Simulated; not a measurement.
# I3CsSn, PBEsol: a self-consistent calculation at fixed positions

Program: an electronic-structure code (development build), plane waves with its own PAW datasets. The cell is a known structure type with other elements put in, at an estimated volume. It was generated, and needn't be a real material.

## Input

Lengths are in Å, energies in eV and positions fractional. Keys for the starting density, mixing and convergence are left out.

```yaml
crystal:
  lattice:
    - [4.292262, 2.478134, 3.632364]
    - [-4.292262, 2.478134, 3.632364]
    - [0.0, -4.956278, 3.632364]
  atoms:
    - { symbol: I, position: [0.50693, 0.99874, 0.50693] }
    - { symbol: I, position: [0.50693, 0.50693, 0.99874] }
    - { symbol: I, position: [0.99874, 0.50693, 0.50693] }
    - { symbol: Cs, position: [0.01, 0.01, 0.01] }
    - { symbol: Sn, position: [0.53943, 0.53943, 0.53943] }
kpoints:
  mp_grid: { grid: [3, 3, 3], shift: [0.0, 0.0, 0.0] }
magnetization:
  spin_polarized: false
scf:
  occupations: { method: fermi_dirac }
  lower_state_search: "off"
hamiltonian:
  pseudopotentials: { kind: paw }
  xc: pbesol
basis:
  ecutwfc: 420
```

## Result

- Free energy: -33837.0791 eV per cell, -6767.4158 eV per atom (its zero depends on the PAW datasets)
- Energy extrapolated to zero smearing: -33837.0791 eV per cell
- Valence electrons: 74
- k-points at the start of the run: 6
- Spin: not polarised

Electrons near each atom are the smooth valence density's integral over a sphere (radii in Å: I 1.40, Cs 1.40, Sn 1.40). The spheres may overlap, only waves up to 11 Å⁻¹ are summed, and the values aren't ionic charges.

| Atom | Electrons |
|---|---|
| I 1 | 15.11 |
| I 2 | 15.11 |
| I 3 | 15.11 |
| Cs 4 | 6.66 |
| Sn 5 | 12.16 |

Long-wave Fourier components of the smooth valence density, as its integral over the cell times exp(-iG·r), in electrons:

| h k l | d, Å | Re | Im |
|---|---|---|---|
| 0 0 1 | 6.141 | -19.8 | 3.90 |
| 0 1 0 | 6.141 | -19.8 | 3.90 |
| 1 0 0 | 6.141 | -19.8 | 3.90 |
| 0 1 1 | 4.395 | 1.11 | -5.78 |
| 1 0 1 | 4.395 | 1.11 | -5.78 |
| 1 1 0 | 4.395 | 1.11 | -5.78 |
| 0 1 -1 | 4.292 | 2.36 | 0.00 |
| 1 0 -1 | 4.292 | 2.36 | 0.00 |
| 1 -1 0 | 4.292 | 2.36 | 0.00 |
| 1 1 1 | 3.632 | 32.1 | 2.75 |
| 1 1 -1 | 3.518 | 29.4 | 1.09 |
| 1 -1 1 | 3.518 | 29.4 | 1.09 |
| 1 -1 -1 | 3.518 | 29.4 | -1.09 |
| 0 0 2 | 3.071 | 41.3 | -5.90 |

This state isn't known to be the ground state.
